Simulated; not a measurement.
# Cu5Ce, PBE +U: a self-consistent calculation at fixed positions

Program: an electronic-structure code (development build), plane waves with its own PAW datasets. The cell is strained, with displaced atoms. It was generated, and needn't be a real material.

## Input

Lengths are in Å, energies in eV and positions fractional. Keys for the starting density, mixing and convergence are left out.

```yaml
crystal:
  lattice:
    - [2.678981, 4.396341, 0.022842]
    - [-2.821869, 4.478838, -0.099956]
    - [0.09799, -0.035527, 4.134638]
  atoms:
    - { symbol: Cu, position: [0.323548, 0.33047, 0.03213], spin: 1.0 }
    - { symbol: Cu, position: [0.664011, 0.667056, 0.02153], spin: 1.0 }
    - { symbol: Cu, position: [0.511102, 0.514896, 0.487032], spin: 1.0 }
    - { symbol: Cu, position: [0.504241, 0.002843, 0.502633], spin: 1.0 }
    - { symbol: Cu, position: [0.00965, 0.488852, 0.540783], spin: 1.0 }
    - { symbol: Ce, position: [0.011252, 0.985472, 0.010044], spin: 1.0 }
kpoints:
  mp_grid: { grid: [4, 4, 4], shift: [0.0, 0.0, 0.0] }
magnetization:
  spin_polarized: true
scf:
  occupations: { method: methfessel_paxton, width: 0.0637 }
hamiltonian:
  pseudopotentials: { kind: paw }
  xc: pbe
  hubbard:
    projectors: all-electron-ortho-atomic
    sites:
      - { species: Ce, l: f, u: 3.11, j: 0.95 }
      - { species: Cu, l: d, u: 5.54, j: 0.81 }
basis:
  ecutwfc: 420
```

## Result

- Free energy: -39699.1961 eV per cell, -6616.5327 eV per atom (its zero depends on the PAW datasets)
- Energy extrapolated to zero smearing: -39699.1960 eV per cell
- Valence electrons: 107
- k-points at the start of the run: 36
- Spin: collinear
- Total spin moment of the cell: about 1.2 μB

Electrons near each atom are the smooth valence density's integral over a sphere (radii in Å: Cu 1.40, Ce 1.40). The spheres may overlap, only waves up to 11 Å⁻¹ are summed, and the values aren't ionic charges. The spin moments are the program's own, from other spheres that don't overlap.

| Atom | Electrons | Spin moment, μB |
|---|---|---|
| Cu 1 | 18.62 | 0.00 |
| Cu 2 | 18.64 | 0.00 |
| Cu 3 | 18.62 | 0.01 |
| Cu 4 | 18.55 | 0.01 |
| Cu 5 | 18.58 | 0.01 |
| Ce 6 | 9.23 | 1.00 |

Long-wave Fourier components of the smooth valence density, as the integral over the cell of the density times exp(-iG·r), in electrons:

| h k l | d, Å | Re | Im |
|---|---|---|---|
| 0 1 0 | 4.736 | -25.7 | 0.68 |
| 1 0 0 | 4.609 | -25.4 | -0.58 |
| 1 1 0 | 4.436 | -27.2 | -2.82 |
| 0 0 1 | 4.131 | -9.33 | -2.85 |
| 0 1 -1 | 3.190 | 5.31 | 0.56 |
| 1 0 1 | 3.123 | 5.39 | 5.49 |
| 1 1 -1 | 3.048 | 3.30 | 3.93 |
| 0 1 1 | 3.042 | 4.07 | 0.17 |
| 1 0 -1 | 3.031 | 6.49 | -7.99 |
| 1 1 1 | 2.999 | 4.26 | -1.69 |
| 1 -1 0 | 2.747 | 17.9 | 2.54 |
| 1 2 0 | 2.638 | 17.6 | 7.30 |
| 2 1 0 | 2.571 | 17.1 | 4.99 |
| 0 2 0 | 2.368 | 27.6 | -0.75 |

This state isn't known to be the ground state. An open f shell has many self-consistent states, and a run often ends in a higher one.
